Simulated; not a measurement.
# Ge4N4O2, a composed functional: a self-consistent calculation at fixed positions

Program: an electronic-structure code (development build), plane waves with its own PAW datasets. The cell is strained, with displaced atoms. It was generated, and needn't be a real material.

## Input

Lengths are in Å, energies in eV and positions fractional. Keys for the starting density, mixing and convergence are left out.

```yaml
crystal:
  lattice:
    - [4.648696, 2.936355, -0.026812]
    - [4.589656, -2.840724, -0.04943]
    - [0.041775, -0.020074, -5.179351]
  atoms:
    - { symbol: Ge, position: [0.318947, 0.022714, 0.663784] }
    - { symbol: Ge, position: [0.682929, 0.961476, 0.154997] }
    - { symbol: Ge, position: [0.970552, 0.681653, 0.65126] }
    - { symbol: Ge, position: [0.029826, 0.311419, 0.148774] }
    - { symbol: "N", position: [0.33903, 0.067759, 0.304619] }
    - { symbol: "N", position: [0.658049, 0.919392, 0.823735] }
    - { symbol: "N", position: [0.932503, 0.657285, 0.306394] }
    - { symbol: "N", position: [0.071443, 0.339627, 0.827897] }
    - { symbol: O, position: [0.269223, 0.733416, 0.773343] }
    - { symbol: O, position: [0.74826, 0.251859, 0.265061] }
kpoints:
  mp_grid: { grid: [4, 4, 4], shift: [0.0, 0.0, 0.5] }
magnetization:
  spin_polarized: false
scf:
  occupations: { method: fermi_dirac }
  lower_state_search: "off"
hamiltonian:
  pseudopotentials: { kind: paw }
  xc: { exchange: r2scan, correlation: pbe }
basis:
  ecutwfc: 500
```

## Result

- Free energy: -19887.2755 eV per cell, -1988.7276 eV per atom (its zero depends on the PAW datasets)
- Energy extrapolated to zero smearing: -19887.2755 eV per cell
- Valence electrons: 88
- k-points at the start of the run: 32
- Spin: not polarised

Electrons near each atom are the smooth valence density's integral over a sphere (radii in Å: Ge 1.40, N 1.02, O 0.95). The spheres may overlap, only waves up to 11 Å⁻¹ are summed, and the values aren't ionic charges.

| Atom | Electrons |
|---|---|
| Ge 1 | 14.18 |
| Ge 2 | 14.47 |
| Ge 3 | 14.04 |
| Ge 4 | 14.65 |
| N 5 | 5.14 |
| N 6 | 5.21 |
| N 7 | 5.21 |
| N 8 | 5.28 |
| O 9 | 5.75 |
| O 10 | 5.77 |

Long-wave Fourier components of the smooth valence density, as the integral over the cell of the density times exp(-iG·r), in electrons:

| h k l | d, Å | Re | Im |
|---|---|---|---|
| 0 0 1 | 5.179 | 2.06 | -0.09 |
| 1 0 0 | 4.943 | 15.7 | -0.07 |
| 0 1 0 | 4.852 | 15.9 | 1.15 |
| 1 1 0 | 4.618 | -29.9 | -1.29 |
| 1 0 1 | 3.579 | 19.4 | 7.04 |
| 1 0 -1 | 3.572 | -19.2 | 8.74 |
| 0 1 1 | 3.568 | -18.3 | -9.55 |
| 0 1 -1 | 3.514 | 19.4 | -8.53 |
| 1 1 1 | 3.475 | -0.64 | -0.97 |
| 1 1 -1 | 3.419 | -1.65 | -1.35 |
| 1 -1 0 | 2.888 | -18.8 | 1.27 |
| 2 1 0 | 2.740 | -28.7 | -0.45 |
| 1 2 0 | 2.694 | -29.3 | -2.19 |
| 0 0 2 | 2.589 | -29.1 | -21.4 |

This state isn't known to be the ground state.
